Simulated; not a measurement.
# CuO2Ca2Cl2, a composed functional: a self-consistent calculation at fixed positions

Program: an electronic-structure code (development build), plane waves with its own PAW datasets. The cell matches entry 2002174 of the Crystallography Open Database, at 1.028 times its volume per atom.

## Input

Lengths are in Å, energies in eV and positions fractional. Keys for the starting density, mixing and convergence are left out.

```yaml
crystal:
  lattice:
    - [-1.95085874, 1.95085874, 7.55667604]
    - [1.95085874, -1.95085874, 7.55667604]
    - [1.95085874, 1.95085874, -7.55667604]
  atoms:
    - { symbol: Cu, position: [0.0, 0.0, 0.0] }
    - { symbol: O, position: [0.5, 0.0, 0.5] }
    - { symbol: O, position: [0.0, 0.5, 0.5] }
    - { symbol: Ca, position: [0.3957, 0.3957, 0.0] }
    - { symbol: Ca, position: [0.6043, 0.6043, 0.0] }
    - { symbol: Cl, position: [0.1826, 0.1826, 0.0] }
    - { symbol: Cl, position: [0.8174, 0.8174, 0.0] }
kpoints:
  mp_grid: { grid: [5, 5, 6], shift: [0.5, 0.5, 0.0] }
magnetization:
  spin_polarized: false
scf:
  occupations: { method: fermi_dirac, width: 0.021 }
  lower_state_search: "off"
hamiltonian:
  pseudopotentials: { kind: paw }
  xc: { exchange: r2scan, correlation: pbesol }
basis:
  ecutwfc: 500
```

## Result

- Free energy: -13610.4519 eV per cell, -1944.3503 eV per atom (its zero depends on the PAW datasets)
- Energy extrapolated to zero smearing: -13610.4512 eV per cell
- Valence electrons: 65
- k-points at the start of the run: 48
- Spin: not polarised

Electrons near each atom are the smooth valence density's integral over a sphere (radii in Å: Cu 1.40, O 0.95, Ca 1.40, Cl 1.28). The spheres may overlap, only waves up to 11 Å⁻¹ are summed, and the values aren't ionic charges.

| Atom | Electrons |
|---|---|
| Cu 1 | 19.12 |
| O 2 | 5.73 |
| O 3 | 5.73 |
| Ca 4 | 8.38 |
| Ca 5 | 8.38 |
| Cl 6 | 6.28 |
| Cl 7 | 6.28 |

Long-wave Fourier components of the smooth valence density, as its integral over the cell times exp(-iG·r), in electrons:

| h k l | d, Å | Re | Im |
|---|---|---|---|
| 1 1 -1 | 7.557 | 25.8 | 0.00 |
| 2 2 -2 | 3.778 | 13.5 | 0.00 |
| 0 1 0 | 3.778 | 9.11 | 0.00 |
| 0 1 -1 | 3.778 | 9.11 | 0.00 |
| 1 0 0 | 3.778 | 9.11 | 0.00 |
| 1 0 -1 | 3.778 | 9.11 | 0.00 |
| 1 2 -2 | 3.085 | 11.9 | 0.00 |
| 1 2 -1 | 3.085 | 11.9 | 0.00 |
| 2 1 -2 | 3.085 | 11.9 | 0.00 |
| 2 1 -1 | 3.085 | 11.9 | 0.00 |
| 0 0 1 | 2.759 | 22.0 | 0.00 |
| 1 -1 0 | 2.759 | 22.0 | 0.00 |
| 0 2 -1 | 2.592 | 4.22 | 0.00 |
| 1 1 0 | 2.592 | 4.22 | 0.00 |

This state isn't known to be the ground state.
